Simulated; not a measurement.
# Si2Cu2Ti2, a composed functional: a self-consistent calculation at fixed positions

Program: an electronic-structure code (development build), plane waves with its own PAW datasets. The cell is a known structure type with other elements put in, then strained and with its atoms displaced. It was generated, and needn't be a real material.

## Input

Lengths are in Å, energies in eV and positions fractional. Keys for the starting density, mixing and convergence are left out.

```yaml
crystal:
  lattice:
    - [1.986567, 3.367339, 0.035935]
    - [-1.966289, 3.355632, 0.031265]
    - [0.00796, 0.066135, 6.524011]
  atoms:
    - { symbol: Si, position: [0.359789, 0.299109, 0.738731] }
    - { symbol: Si, position: [0.62665, 0.656228, 0.236854] }
    - { symbol: Cu, position: [0.364953, 0.347932, 0.260559] }
    - { symbol: Cu, position: [0.71389, 0.655492, 0.759521] }
    - { symbol: Ti, position: [0.982152, 0.016147, 0.997717] }
    - { symbol: Ti, position: [0.014368, 0.995322, 0.481393] }
kpoints:
  mp_grid: { grid: [3, 3, 2], shift: [0, 0, 0] }
magnetization:
  spin_polarized: false
scf:
  occupations: { method: methfessel_paxton, width: 0.0103 }
hamiltonian:
  pseudopotentials: { kind: paw }
  xc: { exchange: pbesol, correlation: pbesol, exx: { coeff: 0.256 } }
basis:
  ecutwfc: 420
```

## Result

The hybrid ran on the mesh above. Its free energy and density were then corrected to a 5×5×3 mesh, by adding the change that a PBEsol run showed between the two meshes.

- Free energy: -19413.4082 eV per cell, -3235.5680 eV per atom (its zero depends on the PAW datasets)
- Valence electrons: 70
- k-points at the start of the run: 10
- Spin: not polarised

Electrons near each atom are the smooth valence density's integral over a sphere (radii in Å: Si 1.40, Cu 1.40, Ti 1.40). The spheres may overlap, only waves up to 11 Å⁻¹ are summed, and the values aren't ionic charges.

| Atom | Electrons |
|---|---|
| Si 1 | 3.69 |
| Si 2 | 4.13 |
| Cu 3 | 19.27 |
| Cu 4 | 19.12 |
| Ti 5 | 10.78 |
| Ti 6 | 10.77 |

Long-wave Fourier components of the smooth valence density, as its integral over the cell times exp(-iG·r), in electrons:

| h k l | d, Å | Re | Im |
|---|---|---|---|
| 0 0 1 | 6.523 | -0.01 | -1.07 |
| 1 0 0 | 3.416 | 0.12 | 3.57 |
| 0 1 0 | 3.398 | -2.98 | -0.56 |
| 1 1 0 | 3.361 | 0.71 | 3.08 |
| 0 0 2 | 3.261 | -17.6 | 5.42 |
| 1 0 1 | 3.042 | -23.3 | 8.96 |
| 0 1 1 | 3.024 | -22.0 | 0.51 |
| 1 1 1 | 3.012 | 22.6 | -9.01 |
| 1 0 -1 | 3.011 | 24.2 | -2.56 |
| 0 1 -1 | 3.004 | 22.1 | 0.88 |
| 1 1 -1 | 2.963 | -23.1 | 6.54 |
| 1 0 2 | 2.374 | 23.0 | -2.62 |
| 1 1 2 | 2.365 | 22.6 | -3.18 |
| 0 1 2 | 2.363 | 26.1 | -0.84 |

This state isn't known to be the ground state.
